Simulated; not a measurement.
# TiS2Li, PBEsol: a self-consistent calculation at fixed positions

Program: an electronic-structure code (development build), plane waves with its own PAW datasets. The cell is strained, with displaced atoms. It was generated, and needn't be a real material.

## Input

Lengths are in Å, energies in eV and positions fractional. Keys for the starting density, mixing and convergence are left out.

```yaml
crystal:
  lattice:
    - [3.330055, 0.006187, 0.003028]
    - [-1.659669, 2.878618, -0.009151]
    - [0.005064, -0.014747, 5.586651]
  atoms:
    - { symbol: Ti, position: [0.980881, 0.985549, 5.3e-05] }
    - { symbol: S, position: [0.290213, 0.614557, 0.236804] }
    - { symbol: S, position: [0.656171, 0.350984, 0.738615] }
    - { symbol: Li, position: [0.070428, 0.04499, 0.497521] }
kpoints:
  mp_grid: { grid: [6, 6, 3], shift: [0.0, 0.0, 0.5] }
magnetization:
  spin_polarized: false
scf:
  occupations: { method: methfessel_paxton, width: 0.0278 }
  lower_state_search: "off"
hamiltonian:
  pseudopotentials: { kind: paw }
  xc: pbesol
basis:
  ecutwfc: 420
```

## Result

- Free energy: -4452.0987 eV per cell, -1113.0247 eV per atom (its zero depends on the PAW datasets)
- Energy extrapolated to zero smearing: -4452.0988 eV per cell
- Valence electrons: 27
- k-points at the start of the run: 56
- Spin: not polarised

Electrons near each atom are the smooth valence density's integral over a sphere (radii in Å: Ti 1.40, S 1.32, Li 1.40). The spheres may overlap, only waves up to 11 Å⁻¹ are summed, and the values aren't ionic charges.

| Atom | Electrons |
|---|---|
| Ti 1 | 11.46 |
| S 2 | 5.65 |
| S 3 | 5.57 |
| Li 4 | 3.56 |

Long-wave Fourier components of the smooth valence density, as its integral over the cell times exp(-iG·r), in electrons:

| h k l | d, Å | Re | Im |
|---|---|---|---|
| 0 0 1 | 5.587 | 7.66 | -0.03 |
| 1 0 0 | 2.888 | 6.71 | -0.31 |
| 0 1 0 | 2.882 | 5.47 | -0.26 |
| 1 -1 0 | 2.879 | 6.96 | -0.21 |
| 0 0 2 | 2.793 | 4.02 | -0.69 |
| 1 0 -1 | 2.567 | 8.28 | 1.88 |
| 0 1 -1 | 2.567 | 1.83 | 1.00 |
| 1 0 1 | 2.564 | 1.33 | 0.61 |
| 1 -1 1 | 2.563 | 8.14 | 0.93 |
| 0 1 1 | 2.555 | 7.37 | 1.57 |
| 1 -1 -1 | 2.555 | 1.12 | 0.55 |
| 0 1 -2 | 2.011 | 7.30 | -0.07 |
| 1 -1 2 | 2.009 | 6.97 | 0.09 |
| 1 0 -2 | 2.009 | 6.83 | -0.09 |

This state isn't known to be the ground state.
